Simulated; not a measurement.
# Ba2H2I2, PBE: a self-consistent calculation at fixed positions

Program: an electronic-structure code (development build), plane waves with its own PAW datasets. The cell is strained, with displaced atoms. It was generated, and needn't be a real material.

## Input

Lengths are in Å, energies in eV and positions fractional. Keys for the starting density, mixing and convergence are left out.

```yaml
crystal:
  lattice:
    - [4.878922, 0.00588, -0.001665]
    - [0.00588, 4.874976, -0.005506]
    - [-0.002713, -0.008971, 7.96027]
  atoms:
    - { symbol: Ba, position: [0.984356, 0.502681, 0.188533] }
    - { symbol: Ba, position: [0.468178, 0.994004, 0.80744] }
    - { symbol: H, position: [0.017894, 0.981476, 0.992894] }
    - { symbol: H, position: [0.505878, 0.533501, 0.000116] }
    - { symbol: I, position: [0.001229, 0.48842, 0.675717] }
    - { symbol: I, position: [0.511286, 0.998963, 0.317909] }
kpoints:
  mp_grid: { grid: [4, 4, 3], shift: [0.0, 0.5, 0.5] }
magnetization:
  spin_polarized: false
scf:
  occupations: { method: fermi_dirac }
  lower_state_search: "off"
hamiltonian:
  pseudopotentials: { kind: paw }
  xc: pbe
basis:
  ecutwfc: 420
```

## Result

- Free energy: -26963.7808 eV per cell, -4493.9635 eV per atom (its zero depends on the PAW datasets)
- Energy extrapolated to zero smearing: -26963.7808 eV per cell
- Valence electrons: 56
- k-points at the start of the run: 24
- Spin: not polarised

Electrons near each atom are the smooth valence density's integral over a sphere (radii in Å: Ba 1.40, H 0.66, I 1.40). The spheres may overlap, only waves up to 11 Å⁻¹ are summed, and the values aren't ionic charges.

| Atom | Electrons |
|---|---|
| Ba 1 | 7.30 |
| Ba 2 | 7.31 |
| H 3 | 0.61 |
| H 4 | 0.61 |
| I 5 | 15.14 |
| I 6 | 15.14 |

Long-wave Fourier components of the smooth valence density, as its integral over the cell times exp(-iG·r), in electrons:

| h k l | d, Å | Re | Im |
|---|---|---|---|
| 0 0 1 | 7.960 | -5.40 | -0.14 |
| 1 0 0 | 4.879 | 0.12 | 0.16 |
| 0 1 0 | 4.875 | 0.05 | -0.23 |
| 0 1 -1 | 4.162 | -0.47 | 13.8 |
| 1 0 -1 | 4.161 | -2.75 | -13.7 |
| 1 0 1 | 4.159 | 2.09 | 12.6 |
| 0 1 1 | 4.153 | 1.13 | -12.1 |
| 0 0 2 | 3.980 | -21.1 | -0.73 |
| 1 1 0 | 3.453 | -29.2 | -1.57 |
| 1 -1 0 | 3.444 | -29.2 | 0.57 |
| 1 1 -1 | 3.170 | 6.38 | -0.88 |
| 1 1 1 | 3.165 | 9.91 | -0.35 |
| 1 -1 1 | 3.162 | 8.27 | -0.94 |
| 1 -1 -1 | 3.160 | 7.94 | -1.36 |

This state isn't known to be the ground state.
